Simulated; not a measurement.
# Li3YbBi2, PBE: a self-consistent calculation at fixed positions

Program: an electronic-structure code (development build), plane waves with its own PAW datasets. The cell is a known structure type with other elements put in, then strained and with its atoms displaced. It was generated, and needn't be a real material.

## Input

Lengths are in Å, energies in eV and positions fractional. Keys for the starting density, mixing and convergence are left out.

```yaml
crystal:
  lattice:
    - [2.294707, 3.974896, -0.001306]
    - [-2.288846, 3.971512, 0.000392]
    - [-0.002704, -0.000841, 7.302455]
  atoms:
    - { symbol: Li, position: [0.374625, 0.303964, 0.61812] }
    - { symbol: Li, position: [0.619784, 0.703261, 0.330289] }
    - { symbol: Li, position: [0.92737, 0.029412, 0.477176] }
    - { symbol: Yb, position: [0.038452, 0.986774, 0.977717] }
    - { symbol: Bi, position: [0.352451, 0.337468, 0.242233] }
    - { symbol: Bi, position: [0.691869, 0.631849, 0.744087] }
kpoints:
  mp_grid: { grid: [5, 5, 3], shift: [0.0, 0.5, 0.5] }
magnetization:
  spin_polarized: false
scf:
  occupations: { method: fermi_dirac }
  lower_state_search: "off"
hamiltonian:
  pseudopotentials: { kind: paw }
  xc: pbe
basis:
  ecutwfc: 420
```

## Result

- Free energy: -39205.6579 eV per cell, -6534.2763 eV per atom (its zero depends on the PAW datasets)
- Energy extrapolated to zero smearing: -39205.5791 eV per cell
- Valence electrons: 63
- k-points at the start of the run: 38
- Spin: not polarised

Electrons near each atom are the smooth valence density's integral over a sphere (radii in Å: Li 1.40, Yb 1.40, Bi 1.40). The spheres may overlap, only waves up to 11 Å⁻¹ are summed, and the values aren't ionic charges.

| Atom | Electrons |
|---|---|
| Li 1 | 2.83 |
| Li 2 | 2.86 |
| Li 3 | 2.61 |
| Yb 4 | 21.98 |
| Bi 5 | 13.05 |
| Bi 6 | 13.03 |

Long-wave Fourier components of the smooth valence density, as its integral over the cell times exp(-iG·r), in electrons:

| h k l | d, Å | Re | Im |
|---|---|---|---|
| 0 0 1 | 7.303 | 16.2 | 2.18 |
| 1 1 0 | 3.973 | 10.4 | -2.02 |
| 1 0 0 | 3.973 | 7.26 | -2.25 |
| 0 1 0 | 3.968 | 7.25 | 0.00 |
| 0 0 2 | 3.651 | -0.64 | 3.65 |
| 1 0 -1 | 3.491 | 30.0 | -10.1 |
| 1 1 -1 | 3.490 | 2.10 | -4.72 |
| 1 1 1 | 3.490 | 31.0 | -1.43 |
| 1 0 1 | 3.489 | 3.89 | -0.67 |
| 0 1 1 | 3.487 | 4.47 | 2.50 |
| 0 1 -1 | 3.486 | 28.2 | 0.84 |
| 1 0 -2 | 2.689 | 24.5 | -9.72 |
| 1 1 -2 | 2.689 | 18.5 | -6.36 |
| 1 1 2 | 2.688 | 25.7 | 4.11 |

This state isn't known to be the ground state.
